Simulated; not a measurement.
# Li4Pb2Si2S8, r2SCAN: a self-consistent calculation at fixed positions

Program: an electronic-structure code (development build), plane waves with its own PAW datasets. The cell is a slab in vacuum. It was generated, and needn't be a real material.

## Input

Lengths are in Å, energies in eV and positions fractional. Keys for the starting density, mixing and convergence are left out.

```yaml
crystal:
  lattice:
    - [5.82167, 0.0, 0.0]
    - [-2.375088, -5.298179, 0.0]
    - [0.0, 0.0, 25.98263483]
  atoms:
    - { symbol: Li, position: [0.40118, 0.572662, 0.46926457] }
    - { symbol: Li, position: [0.954393, 0.927468, 0.65422988] }
    - { symbol: Li, position: [0.109514, 0.877856, 0.37164204] }
    - { symbol: Li, position: [0.671328, 0.252473, 0.56003135] }
    - { symbol: Pb, position: [0.460885, 0.524362, 0.32714157] }
    - { symbol: Pb, position: [0.037618, 0.894787, 0.51190243] }
    - { symbol: Si, position: [0.75506, 0.214108, 0.4214233] }
    - { symbol: Si, position: [0.298632, 0.582832, 0.60674268] }
    - { symbol: S, position: [0.940114, 0.372912, 0.48300316] }
    - { symbol: S, position: [0.509247, 0.754724, 0.67285843] }
    - { symbol: S, position: [0.381577, 0.185054, 0.42757606] }
    - { symbol: S, position: [0.953753, 0.563266, 0.61299283] }
    - { symbol: S, position: [0.727606, 0.86382, 0.4134131] }
    - { symbol: S, position: [0.2973, 0.230869, 0.59971086] }
    - { symbol: S, position: [0.938838, 0.439533, 0.35613179] }
    - { symbol: S, position: [0.505094, 0.805451, 0.53985558] }
kpoints:
  mp_grid: { grid: [4, 4, 1], shift: [0.0, 0.5, 0.0] }
magnetization:
  spin_polarized: false
scf:
  occupations: { method: fermi_dirac }
  lower_state_search: "off"
hamiltonian:
  pseudopotentials: { kind: paw }
  xc: r2scan
efield:
  axis: 3
  dipole_correction: true
  amplitude: -0.042
basis:
  ecutwfc: 500
```

## Result

- Free energy: -33199.7847 eV per cell, -2074.9865 eV per atom (its zero depends on the PAW datasets)
- Energy extrapolated to zero smearing: -33199.6966 eV per cell
- Valence electrons: 96
- k-points at the start of the run: 8
- Spin: not polarised

Electrons near each atom are the smooth valence density's integral over a sphere (radii in Å: Li 1.40, Pb 1.40, Si 1.40, S 1.32). The spheres may overlap, only waves up to 11 Å⁻¹ are summed, and the values aren't ionic charges.

| Atom | Electrons |
|---|---|
| Li 1 | 3.02 |
| Li 2 | 2.68 |
| Li 3 | 2.82 |
| Li 4 | 2.96 |
| Pb 5 | 11.79 |
| Pb 6 | 11.82 |
| Si 7 | 4.64 |
| Si 8 | 4.40 |
| S 9 | 5.65 |
| S 10 | 5.33 |
| S 11 | 5.48 |
| S 12 | 5.58 |
| S 13 | 5.59 |
| S 14 | 5.50 |
| S 15 | 5.43 |
| S 16 | 5.47 |

Long-wave Fourier components of the smooth valence density, as its integral over the cell times exp(-iG·r), in electrons:

| h k l | d, Å | Re | Im |
|---|---|---|---|
| 0 0 1 | 25.983 | -74.1 | -6.61 |
| 0 0 2 | 12.991 | 27.1 | 5.59 |
| 0 0 3 | 8.661 | 7.67 | 1.90 |
| 0 0 4 | 6.496 | -11.4 | -7.63 |
| 1 0 0 | 5.312 | -1.42 | -2.94 |
| 0 1 0 | 5.298 | -7.00 | 8.91 |
| 1 0 1 | 5.205 | -1.70 | 6.73 |
| 1 0 -1 | 5.205 | -5.53 | -2.89 |
| 0 0 5 | 5.197 | -3.78 | 5.84 |
| 0 1 1 | 5.191 | -4.78 | 3.14 |
| 0 1 -1 | 5.191 | 5.31 | -14.4 |
| 1 0 2 | 4.917 | 7.71 | -4.75 |
| 1 0 -2 | 4.917 | 16.7 | 4.82 |
| 0 1 2 | 4.906 | 18.4 | -6.68 |

This state isn't known to be the ground state.
